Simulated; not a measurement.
# Cl, a composed functional: a self-consistent calculation at fixed positions

Program: an electronic-structure code (development build), plane waves with its own PAW datasets. The system is an isolated atom, molecule or cluster in a periodic box.

## Input

Lengths are in Å, energies in eV and positions fractional. Keys for the starting density, mixing and convergence are left out.

```yaml
crystal:
  lattice:
    - [10.701001, 0.0, 0.0]
    - [0.0, 9.077106, 0.0]
    - [0.0, 0.0, 9.857237]
  atoms:
    - { symbol: Cl, position: [0.671411, 0.100017, 0.021238] }
kpoints:
  mp_grid: { grid: [1, 1, 1], shift: [0.0, 0.0, 0.0] }
magnetization:
  spin_polarized: false
scf:
  occupations: { method: fermi_dirac }
  lower_state_search: "off"
hamiltonian:
  pseudopotentials: { kind: paw }
  xc: { exchange: slater, correlation: lyp }
basis:
  ecutwfc: 420
```

## Result

- Free energy: -1024.9528 eV per cell, -1024.9528 eV per atom (its zero depends on the PAW datasets)
- Energy extrapolated to zero smearing: -1024.8177 eV per cell
- Valence electrons: 7
- k-points at the start of the run: 1
- Spin: not polarised

Electrons near each atom are the smooth valence density's integral over a sphere (radii in Å: Cl 1.28). The spheres may overlap, only waves up to 11 Å⁻¹ are summed, and the values aren't ionic charges.

| Atom | Electrons |
|---|---|
| Cl 1 | 5.78 |

Long-wave Fourier components of the smooth valence density, as its integral over the cell times exp(-iG·r), in electrons:

| h k l | d, Å | Re | Im |
|---|---|---|---|
| 1 0 0 | 10.701 | -3.12 | 5.80 |
| 0 0 1 | 9.857 | 6.46 | -0.87 |
| 0 1 0 | 9.077 | 5.21 | -3.78 |
| 1 0 1 | 7.250 | -2.17 | 5.75 |
| 1 0 -1 | 7.250 | -3.60 | 4.97 |
| 1 1 0 | 6.922 | 0.81 | 6.01 |
| 1 -1 0 | 6.922 | -5.47 | 2.63 |
| 0 1 1 | 6.677 | 4.34 | -4.14 |
| 0 1 -1 | 6.677 | 5.28 | -2.85 |
| 1 1 1 | 5.665 | 1.50 | 5.46 |
| 1 1 -1 | 5.665 | 0.01 | 5.66 |
| 1 -1 1 | 5.665 | -4.73 | 3.11 |
| 1 -1 -1 | 5.665 | -5.38 | 1.75 |
| 2 0 0 | 5.351 | -3.04 | -4.61 |

This state isn't known to be the ground state.
